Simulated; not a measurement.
# Hg3Ge2S8K2, PBE: a self-consistent calculation at fixed positions

Program: an electronic-structure code (development build), plane waves with its own PAW datasets. The cell is a slab in vacuum. It was generated, and needn't be a real material.

## Input

Lengths are in Å, energies in eV and positions fractional. Keys for the starting density, mixing and convergence are left out.

```yaml
crystal:
  lattice:
    - [11.832998, 0.0, 0.0]
    - [0.718698, 6.262823, 0.0]
    - [0.0, 0.0, 13.954346]
  atoms:
    - { symbol: Hg, position: [0.225034, 0.267089, 0.332351] }
    - { symbol: Hg, position: [0.387891, 0.817438, 0.129001] }
    - { symbol: Hg, position: [0.827443, 0.453507, 0.202293] }
    - { symbol: Ge, position: [0.214911, 0.408616, 0.072678] }
    - { symbol: Ge, position: [0.679809, 0.881986, 0.066] }
    - { symbol: S, position: [0.381274, 0.245746, 0.095006] }
    - { symbol: S, position: [0.288003, 0.683277, 0.317825] }
    - { symbol: S, position: [0.815727, 0.181917, 0.321329] }
    - { symbol: S, position: [0.850929, 0.727146, 0.081222] }
    - { symbol: S, position: [0.097507, 0.349415, 0.198855] }
    - { symbol: S, position: [0.682553, 0.23782, 0.060841] }
    - { symbol: S, position: [0.218952, 0.762137, 0.040754] }
    - { symbol: S, position: [0.587455, 0.778821, 0.202105] }
    - { symbol: K, position: [0.045576, 0.874064, 0.225854] }
    - { symbol: K, position: [0.546915, 0.301233, 0.274138] }
kpoints:
  mp_grid: { grid: [2, 3, 1], shift: [0.5, 0.5, 0.0] }
magnetization:
  spin_polarized: false
scf:
  occupations: { method: gaussian, width: 0.128 }
  lower_state_search: "off"
hamiltonian:
  pseudopotentials: { kind: paw }
  xc: pbe
basis:
  ecutwfc: 420
```

## Result

- Free energy: -60323.5614 eV per cell, -4021.5708 eV per atom (its zero depends on the PAW datasets)
- Energy extrapolated to zero smearing: -60323.5171 eV per cell
- Valence electrons: 154
- k-points at the start of the run: 3
- Spin: not polarised

Electrons near each atom are the smooth valence density's integral over a sphere (radii in Å: Hg 1.40, Ge 1.40, S 1.32, K 1.40). The spheres may overlap, only waves up to 11 Å⁻¹ are summed, and the values aren't ionic charges.

| Atom | Electrons |
|---|---|
| Hg 1 | 18.46 |
| Hg 2 | 18.54 |
| Hg 3 | 18.57 |
| Ge 4 | 13.06 |
| Ge 5 | 13.05 |
| S 6 | 5.29 |
| S 7 | 5.00 |
| S 8 | 5.12 |
| S 9 | 5.34 |
| S 10 | 5.30 |
| S 11 | 5.13 |
| S 12 | 5.27 |
| S 13 | 5.22 |
| K 14 | 7.82 |
| K 15 | 7.81 |

Long-wave Fourier components of the smooth valence density, as its integral over the cell times exp(-iG·r), in electrons:

| h k l | d, Å | Re | Im |
|---|---|---|---|
| 0 0 1 | 13.954 | 53.7 | -109 |
| 1 0 0 | 11.756 | -6.75 | -15.6 |
| 1 0 1 | 8.991 | -20.8 | 5.52 |
| 1 0 -1 | 8.991 | -1.06 | 3.41 |
| 0 0 2 | 6.977 | -25.8 | -45.6 |
| 0 1 0 | 6.263 | -11.7 | -5.88 |
| 1 0 2 | 6.000 | 0.43 | 8.18 |
| 1 0 -2 | 6.000 | -20.6 | -13.9 |
| 2 0 0 | 5.878 | -43.0 | 4.48 |
| 1 1 0 | 5.809 | -21.5 | -7.21 |
| 0 1 1 | 5.714 | -9.00 | 33.9 |
| 0 1 -1 | 5.714 | 10.3 | 9.49 |
| 2 0 1 | 5.417 | -6.15 | 26.2 |
| 2 0 -1 | 5.417 | -20.5 | -20.4 |

This state isn't known to be the ground state.
